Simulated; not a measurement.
# HoCu, r2SCAN: a self-consistent calculation at fixed positions

Program: an electronic-structure code (development build), plane waves with its own PAW datasets. The cell is a known structure type with other elements put in, at an estimated volume. It was generated, and needn't be a real material.

## Input

Lengths are in Å, energies in eV and positions fractional. Keys for the starting density, mixing and convergence are left out.

```yaml
crystal:
  lattice:
    - [0.0, 2.692411, 2.692411]
    - [2.692411, 0.0, 2.692411]
    - [2.692411, 2.692411, 0.0]
  atoms:
    - { symbol: Ho, position: [0.0, 0.0, 0.0] }
    - { symbol: Cu, position: [0.5, 0.5, 0.5] }
kpoints:
  mp_grid: { grid: [6, 6, 6], shift: [0.0, 0.0, 0.0] }
magnetization:
  spin_polarized: false
scf:
  occupations: { method: fermi_dirac }
  lower_state_search: standard
hamiltonian:
  pseudopotentials: { kind: paw }
  xc: r2scan
basis:
  ecutwfc: 500
```

## Result

- Free energy: -17958.7727 eV per cell, -8979.3863 eV per atom (its zero depends on the PAW datasets)
- Energy extrapolated to zero smearing: -17958.5847 eV per cell
- Valence electrons: 40
- k-points at the start of the run: 112 (the crystal's symmetry wasn't imposed)
- Spin: not polarised

Electrons near each atom are the smooth valence density's integral over a sphere (radii in Å: Ho 1.40, Cu 1.40). The spheres may overlap, only waves up to 11 Å⁻¹ are summed, and the values aren't ionic charges.

| Atom | Electrons |
|---|---|
| Ho 1 | 19.16 |
| Cu 2 | 18.81 |

Long-wave Fourier components of the smooth valence density, as the integral over the cell of the density times exp(-iG·r), in electrons:

| h k l | d, Å | Re | Im |
|---|---|---|---|
| 0 0 1 | 3.109 | -0.95 | 0.00 |
| 0 1 0 | 3.109 | -0.94 | 0.00 |
| 1 0 0 | 3.109 | -0.95 | 0.00 |
| 1 1 1 | 3.109 | -0.95 | 0.00 |
| 0 1 1 | 2.692 | 26.3 | 0.00 |
| 1 0 1 | 2.692 | 26.3 | 0.00 |
| 1 1 0 | 2.692 | 26.3 | 0.00 |
| 1 2 1 | 1.904 | 19.7 | 0.00 |
| 2 1 1 | 1.904 | 19.7 | 0.00 |
| 0 1 -1 | 1.904 | 19.7 | 0.00 |
| 1 0 -1 | 1.904 | 19.7 | 0.00 |
| 1 1 2 | 1.904 | 19.7 | 0.00 |
| 1 -1 0 | 1.904 | 19.7 | 0.00 |
| 0 1 2 | 1.624 | -2.40 | 0.00 |

This state isn't known to be the ground state. Spin polarisation was switched off, and a magnetic state may lie much lower.
